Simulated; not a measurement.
# Ho3S3Tm3H6, PBE: a self-consistent calculation at fixed positions

Program: an electronic-structure code (development build), plane waves with its own PAW datasets. The cell is a stack of two films. It was generated, and needn't be a real material.

## Input

Lengths are in Å, energies in eV and positions fractional. Keys for the starting density, mixing and convergence are left out.

```yaml
crystal:
  lattice:
    - [3.663136, 0.007613, 0.016518]
    - [1.824975, -3.156792, -0.00459]
    - [0.084227, 0.075654, 18.732282]
  atoms:
    - { symbol: Ho, position: [0.903252, 0.050453, 0.130877] }
    - { symbol: Ho, position: [0.237476, 0.411644, 0.304243] }
    - { symbol: Ho, position: [0.596763, 0.674339, 0.496827] }
    - { symbol: S, position: [0.241083, 0.271585, 0.052013] }
    - { symbol: S, position: [0.620145, 0.669395, 0.217127] }
    - { symbol: S, position: [0.949947, 0.032774, 0.412175] }
    - { symbol: Tm, position: [0.041138, 0.619648, 0.624894] }
    - { symbol: Tm, position: [0.306237, 0.028907, 0.768938] }
    - { symbol: Tm, position: [0.755022, 0.34058, 0.911168] }
    - { symbol: H, position: [0.362742, 0.00476, 0.671103] }
    - { symbol: H, position: [0.667986, 0.331224, 0.820212] }
    - { symbol: H, position: [0.003641, 0.697556, 0.951917] }
    - { symbol: H, position: [0.718579, 0.337215, 0.590596] }
    - { symbol: H, position: [0.061239, 0.619729, 0.730865] }
    - { symbol: H, position: [0.442568, 0.943584, 0.868802] }
kpoints:
  mp_grid: { grid: [6, 6, 1], shift: [0.5, 0.0, 0.5] }
magnetization:
  spin_polarized: false
scf:
  occupations: { method: fermi_dirac }
  lower_state_search: "off"
hamiltonian:
  pseudopotentials: { kind: paw }
  xc: pbe
basis:
  ecutwfc: 420
```

## Result

- Free energy: -75498.7309 eV per cell, -5033.2487 eV per atom (its zero depends on the PAW datasets)
- Energy extrapolated to zero smearing: -75497.3071 eV per cell
- Valence electrons: 156
- k-points at the start of the run: 18
- Spin: not polarised

Electrons near each atom are the smooth valence density's integral over a sphere (radii in Å: Ho 1.40, S 1.32, Tm 1.40, H 0.66). The spheres may overlap, only waves up to 11 Å⁻¹ are summed, and the values aren't ionic charges.

| Atom | Electrons |
|---|---|
| Ho 1 | 19.31 |
| Ho 2 | 19.09 |
| Ho 3 | 19.19 |
| S 4 | 5.51 |
| S 5 | 5.64 |
| S 6 | 5.51 |
| Tm 7 | 21.09 |
| Tm 8 | 21.11 |
| Tm 9 | 21.04 |
| H 10 | 0.74 |
| H 11 | 0.77 |
| H 12 | 0.66 |
| H 13 | 0.72 |
| H 14 | 0.73 |
| H 15 | 0.74 |

Long-wave Fourier components of the smooth valence density, as its integral over the cell times exp(-iG·r), in electrons:

| h k l | d, Å | Re | Im |
|---|---|---|---|
| 0 0 1 | 18.731 | -5.23 | 9.13 |
| 0 0 2 | 9.366 | -7.79 | -3.90 |
| 0 0 3 | 6.244 | -11.4 | 8.72 |
| 0 0 4 | 4.683 | -9.73 | -3.70 |
| 0 0 5 | 3.746 | -27.5 | 14.5 |
| 1 0 0 | 3.175 | 12.3 | -0.88 |
| 1 1 0 | 3.164 | -1.18 | -10.2 |
| 0 1 0 | 3.160 | -8.74 | -5.59 |
| 1 0 1 | 3.136 | 9.21 | 10.3 |
| 1 0 -1 | 3.124 | 1.68 | 17.0 |
| 0 0 6 | 3.122 | -9.61 | 45.1 |
| 1 1 1 | 3.121 | 44.1 | -15.3 |
| 0 1 -1 | 3.121 | 25.8 | -37.6 |
| 1 1 -1 | 3.118 | 4.38 | 3.15 |

This state isn't known to be the ground state.
